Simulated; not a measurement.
# HLu2, PBE: a self-consistent calculation at fixed positions

Program: an electronic-structure code (development build), plane waves with its own PAW datasets. The cell is a known structure type with other elements put in, then strained and with its atoms displaced. It was generated, and needn't be a real material.

## Input

Lengths are in Å, energies in eV and positions fractional. Keys for the starting density, mixing and convergence are left out.

```yaml
crystal:
  lattice:
    - [3.496296, -0.016979, -0.051034]
    - [-1.762852, 2.978783, -0.021085]
    - [-0.071478, -2.065897, 5.56164]
  atoms:
    - { symbol: H, position: [0.921455, 0.934436, 0.009516] }
    - { symbol: Lu, position: [0.20959, 0.517746, 0.754417] }
    - { symbol: Lu, position: [0.729935, 0.534621, 0.218375] }
kpoints:
  mp_grid: { grid: [6, 6, 3], shift: [0.5, 0.5, 0.0] }
magnetization:
  spin_polarized: false
scf:
  occupations: { method: fermi_dirac }
  lower_state_search: "off"
hamiltonian:
  pseudopotentials: { kind: paw }
  xc: pbe
basis:
  ecutwfc: 420
```

## Result

- Free energy: -29481.0965 eV per cell, -9827.0322 eV per atom (its zero depends on the PAW datasets)
- Energy extrapolated to zero smearing: -29481.0605 eV per cell
- Valence electrons: 51
- k-points at the start of the run: 54
- Spin: not polarised

Electrons near each atom are the smooth valence density's integral over a sphere (radii in Å: H 0.66, Lu 1.40). The spheres may overlap, only waves up to 11 Å⁻¹ are summed, and the values aren't ionic charges.

| Atom | Electrons |
|---|---|
| H 1 | 0.67 |
| Lu 2 | 22.91 |
| Lu 3 | 22.96 |

Long-wave Fourier components of the smooth valence density, as its integral over the cell times exp(-iG·r), in electrons:

| h k l | d, Å | Re | Im |
|---|---|---|---|
| 0 0 1 | 5.527 | 5.82 | 0.36 |
| 1 -1 0 | 2.982 | 0.21 | -0.15 |
| 0 1 -1 | 2.939 | -4.95 | 1.76 |
| 1 0 0 | 2.929 | 2.56 | 0.73 |
| 1 0 -1 | 2.857 | -32.0 | -3.04 |
| 1 -1 1 | 2.834 | -29.2 | -14.0 |
| 0 1 0 | 2.768 | -31.6 | 5.63 |
| 0 0 2 | 2.763 | -30.7 | -5.49 |
| 1 -1 -1 | 2.455 | 29.3 | 7.99 |
| 0 1 -2 | 2.450 | 27.7 | -9.12 |
| 1 0 1 | 2.383 | 28.7 | 8.23 |
| 1 0 -2 | 2.271 | -7.63 | 0.18 |
| 1 -1 2 | 2.225 | -4.57 | -3.00 |
| 0 1 1 | 2.178 | -1.09 | 0.32 |

This state isn't known to be the ground state.
